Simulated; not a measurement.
# Dy2Ru2As2O2, PBE: a self-consistent calculation at fixed positions

Program: an electronic-structure code (development build), plane waves with its own PAW datasets. The cell is strained, with displaced atoms. It was generated, and needn't be a real material.

## Input

Lengths are in Å, energies in eV and positions fractional. Keys for the starting density, mixing and convergence are left out.

```yaml
crystal:
  lattice:
    - [4.132479, 0.010491, -0.006278]
    - [0.010459, 4.049358, 0.067772]
    - [-0.012501, 0.135358, 8.184859]
  atoms:
    - { symbol: Dy, position: [0.245698, 0.245873, 0.130349] }
    - { symbol: Dy, position: [0.749023, 0.754532, 0.868177] }
    - { symbol: Ru, position: [0.74456, 0.249355, 0.498048] }
    - { symbol: Ru, position: [0.252846, 0.744042, 0.498035] }
    - { symbol: As, position: [0.232663, 0.256237, 0.669919] }
    - { symbol: As, position: [0.748678, 0.757114, 0.329294] }
    - { symbol: O, position: [0.752027, 0.253955, 0.991058] }
    - { symbol: O, position: [0.254722, 0.75653, 0.010414] }
kpoints:
  mp_grid: { grid: [4, 5, 3], shift: [0.0, 0.0, 0.5] }
magnetization:
  spin_polarized: false
scf:
  occupations: { method: fermi_dirac }
  lower_state_search: "off"
hamiltonian:
  pseudopotentials: { kind: paw }
  xc: pbe
basis:
  ecutwfc: 420
```

## Result

- Free energy: -43816.6291 eV per cell, -5477.0786 eV per atom (its zero depends on the PAW datasets)
- Energy extrapolated to zero smearing: -43815.8441 eV per cell
- Valence electrons: 114
- k-points at the start of the run: 31
- Spin: not polarised

Electrons near each atom are the smooth valence density's integral over a sphere (radii in Å: Dy 1.40, Ru 1.40, As 1.40, O 0.95). The spheres may overlap, only waves up to 11 Å⁻¹ are summed, and the values aren't ionic charges.

| Atom | Electrons |
|---|---|
| Dy 1 | 17.93 |
| Dy 2 | 17.92 |
| Ru 3 | 15.27 |
| Ru 4 | 15.27 |
| As 5 | 14.36 |
| As 6 | 14.38 |
| O 7 | 5.67 |
| O 8 | 5.67 |

Long-wave Fourier components of the smooth valence density, as its integral over the cell times exp(-iG·r), in electrons:

| h k l | d, Å | Re | Im |
|---|---|---|---|
| 0 0 1 | 8.181 | -6.50 | -0.34 |
| 1 0 0 | 4.132 | 0.80 | 0.07 |
| 0 0 2 | 4.091 | 19.4 | 0.41 |
| 0 1 0 | 4.048 | 0.58 | -0.02 |
| 1 0 -1 | 3.693 | 2.08 | -0.90 |
| 1 0 1 | 3.684 | -1.76 | 0.76 |
| 0 1 1 | 3.677 | 0.35 | -0.86 |
| 0 1 -1 | 3.581 | 1.55 | 0.76 |
| 0 1 2 | 2.926 | -40.6 | 0.35 |
| 1 0 -2 | 2.912 | 41.2 | 1.03 |
| 1 0 2 | 2.903 | -43.3 | -1.70 |
| 1 1 0 | 2.899 | -16.7 | -0.64 |
| 1 -1 0 | 2.884 | 16.6 | 2.55 |
| 0 1 -2 | 2.830 | 39.0 | -0.99 |

This state isn't known to be the ground state.
